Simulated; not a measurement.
# Hg2Ni2Cl6, PBE: a self-consistent calculation at fixed positions

Program: an electronic-structure code (development build), plane waves with its own PAW datasets. The cell is a known structure type with other elements put in, at an estimated volume. It was generated, and needn't be a real material.

## Input

Lengths are in Å, energies in eV and positions fractional. Keys for the starting density, mixing and convergence are left out.

```yaml
crystal:
  lattice:
    - [6.700135, 0.0, 0.0]
    - [-3.350068, 5.802489, 0.0]
    - [0.0, 0.0, 5.553703]
  atoms:
    - { symbol: Hg, position: [0.3333, 0.6667, 0.75] }
    - { symbol: Hg, position: [0.6666, 0.3333, 0.25] }
    - { symbol: Ni, position: [0.0, 0.0, 0.0] }
    - { symbol: Ni, position: [0.0, 0.0, 0.5] }
    - { symbol: Cl, position: [0.15346, 0.30692, 0.25] }
    - { symbol: Cl, position: [0.84654, 0.15346, 0.75] }
    - { symbol: Cl, position: [0.69308, 0.84654, 0.25] }
    - { symbol: Cl, position: [0.84654, 0.69308, 0.75] }
    - { symbol: Cl, position: [0.15346, 0.84654, 0.25] }
    - { symbol: Cl, position: [0.30692, 0.15346, 0.75] }
kpoints:
  mp_grid: { grid: [3, 3, 3], shift: [0.0, 0.0, 0.0] }
magnetization:
  spin_polarized: false
scf:
  occupations: { method: fermi_dirac, width: 0.0601 }
  lower_state_search: "off"
hamiltonian:
  pseudopotentials: { kind: paw }
  xc: pbe
basis:
  ecutwfc: 420
```

## Result

- Free energy: -45786.3274 eV per cell, -4578.6327 eV per atom (its zero depends on the PAW datasets)
- Energy extrapolated to zero smearing: -45786.2490 eV per cell
- Valence electrons: 118
- k-points at the start of the run: 8
- Spin: not polarised

Electrons near each atom are the smooth valence density's integral over a sphere (radii in Å: Hg 1.40, Ni 1.38, Cl 1.28). The spheres may overlap, only waves up to 11 Å⁻¹ are summed, and the values aren't ionic charges.

| Atom | Electrons |
|---|---|
| Hg 1 | 18.40 |
| Hg 2 | 18.40 |
| Ni 3 | 18.03 |
| Ni 4 | 18.03 |
| Cl 5 | 6.24 |
| Cl 6 | 6.24 |
| Cl 7 | 6.24 |
| Cl 8 | 6.24 |
| Cl 9 | 6.24 |
| Cl 10 | 6.24 |

Long-wave Fourier components of the smooth valence density, as its integral over the cell times exp(-iG·r), in electrons:

| h k l | d, Å | Re | Im |
|---|---|---|---|
| 0 1 0 | 5.803 | 24.6 | 0.00 |
| 1 -1 0 | 5.803 | 24.6 | -0.01 |
| 1 0 0 | 5.803 | 24.6 | -0.01 |
| 0 1 1 | 4.012 | -19.6 | 0.00 |
| 0 1 -1 | 4.012 | 19.6 | 0.00 |
| 1 -1 1 | 4.012 | -19.6 | -0.01 |
| 1 -1 -1 | 4.012 | 19.6 | 0.01 |
| 1 0 1 | 4.012 | 19.6 | 0.01 |
| 1 0 -1 | 4.012 | -19.6 | -0.01 |
| 1 -2 0 | 3.350 | 47.9 | 0.01 |
| 1 1 0 | 3.350 | 47.9 | 0.01 |
| 2 -1 0 | 3.350 | 47.9 | 0.02 |
| 0 2 0 | 2.901 | 4.81 | 0.00 |
| 2 -2 0 | 2.901 | 4.82 | -0.01 |

This state isn't known to be the ground state.
